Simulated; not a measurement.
# O2, PBE: a self-consistent calculation at fixed positions

Program: an electronic-structure code (development build), plane waves with its own PAW datasets. The system is an isolated atom, molecule or cluster in a periodic box.

## Input

Lengths are in Å, energies in eV and positions fractional. Keys for the starting density, mixing and convergence are left out.

```yaml
crystal:
  lattice:
    - [13.093491, 0.0, 0.0]
    - [0.0, 9.988965, 0.0]
    - [0.0, 0.0, 9.789148]
  atoms:
    - { symbol: O, position: [0.885112, 0.411818, 0.008247] }
    - { symbol: O, position: [0.981822, 0.466251, 0.023493] }
kpoints:
  mp_grid: { grid: [1, 1, 1], shift: [0.0, 0.0, 0.0] }
magnetization:
  spin_polarized: false
scf:
  occupations: { method: fermi_dirac }
  lower_state_search: "off"
hamiltonian:
  pseudopotentials: { kind: paw }
  xc: pbe
basis:
  ecutwfc: 420
```

## Result

- Free energy: -1128.4066 eV per cell, -564.2033 eV per atom (its zero depends on the PAW datasets)
- Energy extrapolated to zero smearing: -1128.2679 eV per cell
- Valence electrons: 12
- k-points at the start of the run: 1
- Spin: not polarised

Electrons near each atom are the smooth valence density's integral over a sphere (radii in Å: O 0.95). The spheres may overlap, only waves up to 11 Å⁻¹ are summed, and the values aren't ionic charges.

| Atom | Electrons |
|---|---|
| O 1 | 5.44 |
| O 2 | 5.44 |

Long-wave Fourier components of the smooth valence density, as its integral over the cell times exp(-iG·r), in electrons:

| h k l | d, Å | Re | Im |
|---|---|---|---|
| 1 0 0 | 13.094 | 10.3 | 4.55 |
| 0 1 0 | 9.989 | -10.6 | -4.27 |
| 0 0 1 | 9.789 | 11.5 | -1.15 |
| 1 1 0 | 7.942 | -7.03 | -7.25 |
| 1 -1 0 | 7.942 | -11.2 | -0.39 |
| 1 0 1 | 7.840 | 10.1 | 3.33 |
| 1 0 -1 | 7.840 | 9.53 | 5.43 |
| 0 1 1 | 6.992 | -10.5 | -3.05 |
| 0 1 -1 | 6.992 | -9.82 | -5.15 |
| 2 0 0 | 6.547 | 6.09 | 6.74 |
| 1 1 1 | 6.167 | -7.25 | -6.13 |
| 1 1 -1 | 6.167 | -6.20 | -7.82 |
| 1 -1 1 | 6.167 | -10.8 | 0.70 |
| 1 -1 -1 | 6.167 | -10.8 | -1.47 |

This state isn't known to be the ground state.
